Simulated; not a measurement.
# Rh4Sr2, a composed functional: a self-consistent calculation at fixed positions

Program: an electronic-structure code (development build), plane waves with its own PAW datasets. The cell is strained, with displaced atoms. It was generated, and needn't be a real material.

## Input

Lengths are in Å, energies in eV and positions fractional. Keys for the starting density, mixing and convergence are left out.

```yaml
crystal:
  lattice:
    - [-0.004725, 3.754032, 3.773649]
    - [3.859653, -0.029668, 3.798591]
    - [3.817687, 3.737008, 0.012298]
  atoms:
    - { symbol: Rh, position: [0.617864, 0.619224, 0.625754] }
    - { symbol: Rh, position: [0.140255, 0.638271, 0.607801] }
    - { symbol: Rh, position: [0.641867, 0.626091, 0.115699] }
    - { symbol: Rh, position: [0.631804, 0.141985, 0.612065] }
    - { symbol: Sr, position: [0.996196, 0.997129, 0.986532] }
    - { symbol: Sr, position: [0.255336, 0.242908, 0.259386] }
kpoints:
  mp_grid: { grid: [4, 4, 4], shift: [0.0, 0.0, 0.5] }
magnetization:
  spin_polarized: false
scf:
  occupations: { method: fermi_dirac }
  lower_state_search: "off"
hamiltonian:
  pseudopotentials: { kind: paw }
  xc: { exchange: r2scan, correlation: pbe }
basis:
  ecutwfc: 500
```

## Result

- Free energy: -32769.5688 eV per cell, -5461.5948 eV per atom (its zero depends on the PAW datasets)
- Energy extrapolated to zero smearing: -32769.4820 eV per cell
- Valence electrons: 88
- k-points at the start of the run: 32
- Spin: not polarised

Electrons near each atom are the smooth valence density's integral over a sphere (radii in Å: Rh 1.40, Sr 1.40). The spheres may overlap, only waves up to 11 Å⁻¹ are summed, and the values aren't ionic charges.

| Atom | Electrons |
|---|---|
| Rh 1 | 16.41 |
| Rh 2 | 16.39 |
| Rh 3 | 16.39 |
| Rh 4 | 16.40 |
| Sr 5 | 8.25 |
| Sr 6 | 8.25 |

Long-wave Fourier components of the smooth valence density, as its integral over the cell times exp(-iG·r), in electrons:

| h k l | d, Å | Re | Im |
|---|---|---|---|
| 0 1 0 | 4.417 | -12.8 | 12.2 |
| 1 0 0 | 4.379 | -12.7 | 12.8 |
| 1 1 1 | 4.371 | -14.9 | -9.12 |
| 0 0 1 | 4.353 | -14.1 | 11.8 |
| 0 1 1 | 3.841 | 0.35 | 0.71 |
| 1 1 0 | 3.780 | 3.74 | -0.05 |
| 1 0 1 | 3.760 | 1.42 | 1.19 |
| 1 2 1 | 2.707 | 7.94 | -0.93 |
| 1 -1 0 | 2.704 | 7.86 | -1.67 |
| 1 0 -1 | 2.681 | 8.07 | 2.70 |
| 1 1 2 | 2.671 | 7.69 | 0.13 |
| 0 1 -1 | 2.670 | 7.75 | 1.16 |
| 2 1 1 | 2.661 | 7.66 | -1.89 |
| 0 2 1 | 2.323 | 15.7 | 14.2 |

This state isn't known to be the ground state.
